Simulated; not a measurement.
# Ba4As4Zn2, PBE: a self-consistent calculation at fixed positions

Program: an electronic-structure code (development build), plane waves with its own PAW datasets. The cell is strained, with displaced atoms. It was generated, and needn't be a real material.

## Input

Lengths are in Å, energies in eV and positions fractional. Keys for the starting density, mixing and convergence are left out.

```yaml
crystal:
  lattice:
    - [0.072894, -0.035159, 6.369423]
    - [6.678083, -3.621552, 3.277857]
    - [6.373982, 3.171141, -3.128536]
  atoms:
    - { symbol: Ba, position: [0.308504, 0.067628, 0.665297] }
    - { symbol: Ba, position: [0.701091, 0.946662, 0.338423] }
    - { symbol: Ba, position: [0.204054, 0.678266, 0.050634] }
    - { symbol: Ba, position: [0.816074, 0.337841, 0.937582] }
    - { symbol: As, position: [0.305059, 0.80661, 0.420614] }
    - { symbol: As, position: [0.724903, 0.170396, 0.611616] }
    - { symbol: As, position: [0.189148, 0.396686, 0.805189] }
    - { symbol: As, position: [0.803128, 0.58835, 0.187381] }
    - { symbol: Zn, position: [0.262992, 0.497642, 0.509151] }
    - { symbol: Zn, position: [0.74992, 0.4968, 0.505306] }
kpoints:
  mp_grid: { grid: [4, 3, 3], shift: [0.5, 0.0, 0.5] }
magnetization:
  spin_polarized: false
scf:
  occupations: { method: methfessel_paxton, width: 0.0127 }
  lower_state_search: "off"
hamiltonian:
  pseudopotentials: { kind: paw }
  xc: pbe
basis:
  ecutwfc: 420
```

## Result

- Free energy: -49869.6481 eV per cell, -4986.9648 eV per atom (its zero depends on the PAW datasets)
- Energy extrapolated to zero smearing: -49869.6481 eV per cell
- Valence electrons: 124
- k-points at the start of the run: 18
- Spin: not polarised

Electrons near each atom are the smooth valence density's integral over a sphere (radii in Å: Ba 1.40, As 1.40, Zn 1.40). The spheres may overlap, only waves up to 11 Å⁻¹ are summed, and the values aren't ionic charges.

| Atom | Electrons |
|---|---|
| Ba 1 | 7.43 |
| Ba 2 | 7.39 |
| Ba 3 | 7.42 |
| Ba 4 | 7.45 |
| As 5 | 14.15 |
| As 6 | 14.17 |
| As 7 | 14.24 |
| As 8 | 14.17 |
| Zn 9 | 11.42 |
| Zn 10 | 11.51 |

Long-wave Fourier components of the smooth valence density, as the integral over the cell of the density times exp(-iG·r), in electrons:

| h k l | d, Å | Re | Im |
|---|---|---|---|
| 0 1 1 | 6.513 | 28.3 | -0.09 |
| 0 1 0 | 6.165 | -26.2 | -0.88 |
| 0 0 1 | 5.829 | -27.7 | 4.07 |
| 1 1 0 | 5.772 | -0.15 | -2.44 |
| 1 0 -1 | 5.671 | 0.95 | -0.61 |
| 1 1 -1 | 4.653 | -1.35 | -0.73 |
| 1 0 0 | 4.608 | 1.91 | 0.70 |
| 1 2 0 | 3.905 | 24.9 | 6.57 |
| 1 -1 -1 | 3.817 | 25.6 | -2.17 |
| 0 2 1 | 3.771 | -18.8 | -0.54 |
| 1 1 1 | 3.709 | -25.1 | -0.41 |
| 1 0 -2 | 3.677 | -25.8 | -3.22 |
| 1 2 1 | 3.625 | -1.51 | 1.65 |
| 1 -1 -2 | 3.551 | -0.54 | -0.19 |

This state isn't known to be the ground state.
